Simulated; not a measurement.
# Ni3Ta3P3, PBE: a self-consistent calculation at fixed positions

Program: an electronic-structure code (development build), plane waves with its own PAW datasets. The cell is a known structure type with other elements put in, at an estimated volume. It was generated, and needn't be a real material.

## Input

Lengths are in Å, energies in eV and positions fractional. Keys for the starting density, mixing and convergence are left out.

```yaml
crystal:
  lattice:
    - [2.936085, 5.085443, 0.0]
    - [-2.936085, 5.085443, 0.0]
    - [0.0, 0.0, 3.711059]
  atoms:
    - { symbol: Ni, position: [0.25034, 0.74966, 0.0] }
    - { symbol: Ni, position: [0.74966, 0.0, 0.0] }
    - { symbol: Ni, position: [0.0, 0.25034, 0.0] }
    - { symbol: Ta, position: [0.58647, 0.41353, 0.5] }
    - { symbol: Ta, position: [0.41353, 0.0, 0.5] }
    - { symbol: Ta, position: [0.0, 0.58647, 0.5] }
    - { symbol: P, position: [0.33333, 0.33334, 0.0] }
    - { symbol: P, position: [0.66667, 0.66666, 0.0] }
    - { symbol: P, position: [0.0, 0.0, 0.5] }
kpoints:
  mp_grid: { grid: [4, 4, 5], shift: [0.0, 0.0, 0.5] }
magnetization:
  spin_polarized: false
scf:
  occupations: { method: fermi_dirac, width: 0.041 }
  lower_state_search: "off"
hamiltonian:
  pseudopotentials: { kind: paw }
  xc: pbe
basis:
  ecutwfc: 420
```

## Result

- Free energy: -49589.0274 eV per cell, -5509.8919 eV per atom (its zero depends on the PAW datasets)
- Energy extrapolated to zero smearing: -49589.0171 eV per cell
- Valence electrons: 108
- k-points at the start of the run: 12
- Spin: not polarised

Electrons near each atom are the smooth valence density's integral over a sphere (radii in Å: Ni 1.38, Ta 1.40, P 1.39). The spheres may overlap, only waves up to 11 Å⁻¹ are summed, and the values aren't ionic charges.

| Atom | Electrons |
|---|---|
| Ni 1 | 18.43 |
| Ni 2 | 18.43 |
| Ni 3 | 18.43 |
| Ta 4 | 11.57 |
| Ta 5 | 11.57 |
| Ta 6 | 11.57 |
| P 7 | 5.56 |
| P 8 | 5.56 |
| P 9 | 5.47 |

Long-wave Fourier components of the smooth valence density, as the integral over the cell of the density times exp(-iG·r), in electrons:

| h k l | d, Å | Re | Im |
|---|---|---|---|
| 0 1 0 | 5.085 | 8.99 | 0.00 |
| 1 0 0 | 5.085 | 8.99 | 0.00 |
| 1 1 0 | 5.085 | 8.99 | 0.00 |
| 0 0 1 | 3.711 | 22.5 | 0.00 |
| 0 1 1 | 2.998 | 14.6 | 0.00 |
| 0 1 -1 | 2.998 | 14.6 | 0.00 |
| 1 0 1 | 2.998 | 14.6 | 0.00 |
| 1 0 -1 | 2.998 | 14.6 | 0.00 |
| 1 1 1 | 2.998 | 14.6 | 0.00 |
| 1 1 -1 | 2.998 | 14.6 | 0.00 |
| 1 2 0 | 2.936 | -16.5 | 14.7 |
| 1 -1 0 | 2.936 | -16.5 | 14.7 |
| 2 1 0 | 2.936 | -16.5 | -14.7 |
| 0 2 0 | 2.543 | -2.37 | 0.00 |

This state isn't known to be the ground state. Spin polarisation was switched off, and a magnetic state may lie much lower.
